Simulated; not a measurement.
# Sn4Co4Er4, PBE: a self-consistent calculation at fixed positions

Program: an electronic-structure code (development build), plane waves with its own PAW datasets. The cell matches entry 1527132 of the Crystallography Open Database, at 1.045 times its volume per atom.

## Input

Lengths are in Å, energies in eV and positions fractional. Keys for the starting density, mixing and convergence are left out.

```yaml
crystal:
  lattice:
    - [7.206576, 0.0, 0.0]
    - [0.0, 4.562203, 0.0]
    - [0.0, 0.0, 7.555641]
  atoms:
    - { symbol: Sn, position: [0.756, 0.25, 0.623] }
    - { symbol: Sn, position: [0.744, 0.75, 0.123] }
    - { symbol: Sn, position: [0.256, 0.25, 0.877] }
    - { symbol: Sn, position: [0.244, 0.75, 0.377] }
    - { symbol: Co, position: [0.142, 0.25, 0.561] }
    - { symbol: Co, position: [0.358, 0.75, 0.061] }
    - { symbol: Co, position: [0.642, 0.25, 0.939] }
    - { symbol: Co, position: [0.858, 0.75, 0.439] }
    - { symbol: Er, position: [0.021, 0.25, 0.18] }
    - { symbol: Er, position: [0.479, 0.75, 0.68] }
    - { symbol: Er, position: [0.521, 0.25, 0.32] }
    - { symbol: Er, position: [0.979, 0.75, 0.82] }
kpoints:
  mp_grid: { grid: [3, 4, 3], shift: [0.5, 0.5, 0.0] }
magnetization:
  spin_polarized: false
scf:
  occupations: { method: fermi_dirac }
  lower_state_search: "off"
hamiltonian:
  pseudopotentials: { kind: paw }
  xc: pbe
basis:
  ecutwfc: 420
```

## Result

- Free energy: -92948.3399 eV per cell, -7745.6950 eV per atom (its zero depends on the PAW datasets)
- Energy extrapolated to zero smearing: -92947.1189 eV per cell
- Valence electrons: 212
- k-points at the start of the run: 8
- Spin: not polarised

Electrons near each atom are the smooth valence density's integral over a sphere (radii in Å: Sn 1.40, Co 1.39, Er 1.40). The spheres may overlap, only waves up to 11 Å⁻¹ are summed, and the values aren't ionic charges.

| Atom | Electrons |
|---|---|
| Sn 1 | 12.48 |
| Sn 2 | 12.48 |
| Sn 3 | 12.48 |
| Sn 4 | 12.48 |
| Co 5 | 16.46 |
| Co 6 | 16.46 |
| Co 7 | 16.46 |
| Co 8 | 16.46 |
| Er 9 | 20.05 |
| Er 10 | 20.05 |
| Er 11 | 20.05 |
| Er 12 | 20.05 |

Long-wave Fourier components of the smooth valence density, as its integral over the cell times exp(-iG·r), in electrons:

| h k l | d, Å | Re | Im |
|---|---|---|---|
| 1 0 1 | 5.215 | -5.23 | 0.00 |
| 1 0 -1 | 5.215 | -5.23 | 0.00 |
| 0 1 1 | 3.905 | -11.9 | 0.00 |
| 0 1 -1 | 3.905 | 11.9 | 0.00 |
| 0 0 2 | 3.778 | -0.90 | 0.00 |
| 2 0 0 | 3.603 | 13.0 | 0.00 |
| 1 1 1 | 3.434 | 9.31 | 0.00 |
| 1 1 -1 | 3.434 | 9.31 | 0.00 |
| 1 -1 1 | 3.434 | -9.31 | 0.00 |
| 1 -1 -1 | 3.434 | -9.31 | 0.00 |
| 1 0 2 | 3.346 | 0.59 | 0.00 |
| 1 0 -2 | 3.346 | -0.59 | 0.00 |
| 2 0 1 | 3.252 | 2.95 | 0.00 |
| 2 0 -1 | 3.252 | -2.95 | 0.00 |

This state isn't known to be the ground state.
